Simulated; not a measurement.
# CN2H4, B3LYP5: a self-consistent calculation at fixed positions

Program: an electronic-structure code (development build), plane waves with its own PAW datasets. The system is an isolated atom, molecule or cluster in a periodic box.

## Input

Lengths are in Å, energies in eV and positions fractional. Keys for the starting density, mixing and convergence are left out.

```yaml
crystal:
  lattice:
    - [13.171629, 0.0, 0.0]
    - [0.0, 13.538878, 0.0]
    - [0.0, 0.0, 12.356152]
  atoms:
    - { symbol: C, position: [0.471945364, 0.550597562, 0.510554032] }
    - { symbol: "N", position: [0.561705749, 0.529882206, 0.453655777] }
    - { symbol: "N", position: [0.600760283, 0.455206831, 0.425588596] }
    - { symbol: H, position: [0.460986215, 0.487135539, 0.574411404] }
    - { symbol: H, position: [0.474109179, 0.611589872, 0.554799272] }
    - { symbol: H, position: [0.399239717, 0.546011117, 0.460684651] }
    - { symbol: H, position: [0.55679335, 0.388410128, 0.447354532] }
kpoints:
  mp_grid: { grid: [1, 1, 1], shift: [0, 0, 0] }
magnetization:
  spin_polarized: false
scf:
  occupations: { method: fermi_dirac }
hamiltonian:
  pseudopotentials: { kind: paw }
  xc: b3lyp5
basis:
  ecutwfc: 420
```

## Result

- Free energy: -1083.3261 eV per cell, -154.7609 eV per atom (its zero depends on the PAW datasets)
- Valence electrons: 18
- k-points at the start of the run: 1
- Spin: not polarised

Electrons near each atom are the smooth valence density's integral over a sphere (radii in Å: C 1.06, N 1.02, H 0.66). The spheres may overlap, only waves up to 11 Å⁻¹ are summed, and the values aren't ionic charges.

| Atom | Electrons |
|---|---|
| C 1 | 4.79 |
| N 2 | 5.75 |
| N 3 | 5.57 |
| H 4 | 0.79 |
| H 5 | 1.02 |
| H 6 | 0.81 |
| H 7 | 0.84 |

Long-wave Fourier components of the smooth valence density, as its integral over the cell times exp(-iG·r), in electrons:

| h k l | d, Å | Re | Im |
|---|---|---|---|
| 0 1 0 | 13.539 | -16.6 | 0.98 |
| 1 0 0 | 13.172 | -15.8 | 3.62 |
| 0 0 1 | 12.356 | -16.5 | -3.24 |
| 1 1 0 | 9.441 | 15.7 | -4.52 |
| 1 -1 0 | 9.441 | 13.5 | -2.28 |
| 0 1 1 | 9.127 | 14.5 | 1.99 |
| 0 1 -1 | 9.127 | 15.9 | -4.11 |
| 1 0 1 | 9.012 | 16.6 | -0.59 |
| 1 0 -1 | 9.012 | 12.5 | -5.70 |
| 1 1 1 | 7.502 | -15.7 | 1.38 |
| 1 1 -1 | 7.502 | -13.0 | 6.85 |
| 1 -1 1 | 7.502 | -14.9 | -0.30 |
| 1 -1 -1 | 7.502 | -9.96 | 3.89 |
| 0 2 0 | 6.769 | 13.0 | -1.74 |

This state isn't known to be the ground state.
